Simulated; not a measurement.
# O8S2Ba4, r2SCAN: a self-consistent calculation at fixed positions

Program: an electronic-structure code (development build), plane waves with its own PAW datasets. The cell is a known structure type with other elements put in, at an estimated volume. It was generated, and needn't be a real material.

## Input

Lengths are in Å, energies in eV and positions fractional. Keys for the starting density, mixing and convergence are left out.

```yaml
crystal:
  lattice:
    - [0.0, 6.294212, 0.0]
    - [6.387001, -3.147106, 0.0]
    - [3.411906, 0.0, -7.007865]
  atoms:
    - { symbol: O, position: [0.336, 0.672, 0.623] }
    - { symbol: O, position: [0.664, 0.328, 0.377] }
    - { symbol: S, position: [0.1755, 0.351, 0.7725] }
    - { symbol: S, position: [0.8245, 0.649, 0.2275] }
    - { symbol: O, position: [0.084, 0.168, 0.649] }
    - { symbol: O, position: [0.916, 0.832, 0.351] }
    - { symbol: O, position: [0.38, 0.282, 0.926] }
    - { symbol: O, position: [0.098, 0.718, 0.074] }
    - { symbol: O, position: [0.62, 0.718, 0.074] }
    - { symbol: O, position: [0.902, 0.282, 0.926] }
    - { symbol: Ba, position: [0.846, 0.692, 0.741] }
    - { symbol: Ba, position: [0.154, 0.308, 0.259] }
    - { symbol: Ba, position: [0.51, 0.02, 0.765] }
    - { symbol: Ba, position: [0.49, 0.98, 0.235] }
kpoints:
  mp_grid: { grid: [3, 3, 3], shift: [0.0, 0.5, 0.5] }
magnetization:
  spin_polarized: false
scf:
  occupations: { method: fermi_dirac }
  lower_state_search: "off"
hamiltonian:
  pseudopotentials: { kind: paw }
  xc: r2scan
basis:
  ecutwfc: 500
```

## Result

- Free energy: -30221.4959 eV per cell, -2158.6783 eV per atom (its zero depends on the PAW datasets)
- Energy extrapolated to zero smearing: -30221.4953 eV per cell
- Valence electrons: 100
- k-points at the start of the run: 10
- Spin: not polarised

Electrons near each atom are the smooth valence density's integral over a sphere (radii in Å: O 0.95, S 1.32, Ba 1.40). The spheres may overlap, only waves up to 11 Å⁻¹ are summed, and the values aren't ionic charges.

| Atom | Electrons |
|---|---|
| O 1 | 5.59 |
| O 2 | 5.59 |
| S 3 | 5.75 |
| S 4 | 5.75 |
| O 5 | 5.63 |
| O 6 | 5.63 |
| O 7 | 5.60 |
| O 8 | 5.60 |
| O 9 | 5.60 |
| O 10 | 5.60 |
| Ba 11 | 7.31 |
| Ba 12 | 7.31 |
| Ba 13 | 7.32 |
| Ba 14 | 7.32 |

Long-wave Fourier components of the smooth valence density, as its integral over the cell times exp(-iG·r), in electrons:

| h k l | d, Å | Re | Im |
|---|---|---|---|
| 0 0 1 | 7.008 | 7.61 | 0.00 |
| 0 1 1 | 5.879 | 4.05 | 0.00 |
| 0 1 0 | 5.743 | -0.68 | 0.00 |
| 1 0 0 | 5.520 | 3.00 | 0.00 |
| 1 -1 0 | 5.520 | 3.00 | 0.00 |
| 1 0 1 | 4.862 | 5.99 | 0.00 |
| 1 -1 -1 | 4.862 | 5.99 | 0.00 |
| 1 0 -1 | 3.951 | -9.39 | 0.00 |
| 1 -1 1 | 3.951 | -9.39 | 0.00 |
| 0 1 2 | 3.827 | 13.0 | 0.00 |
| 0 1 -1 | 3.715 | -9.66 | 0.00 |
| 1 1 1 | 3.509 | -5.27 | 0.00 |
| 1 -2 -1 | 3.509 | -5.27 | 0.00 |
| 0 0 2 | 3.504 | -13.5 | 0.00 |

This state isn't known to be the ground state.
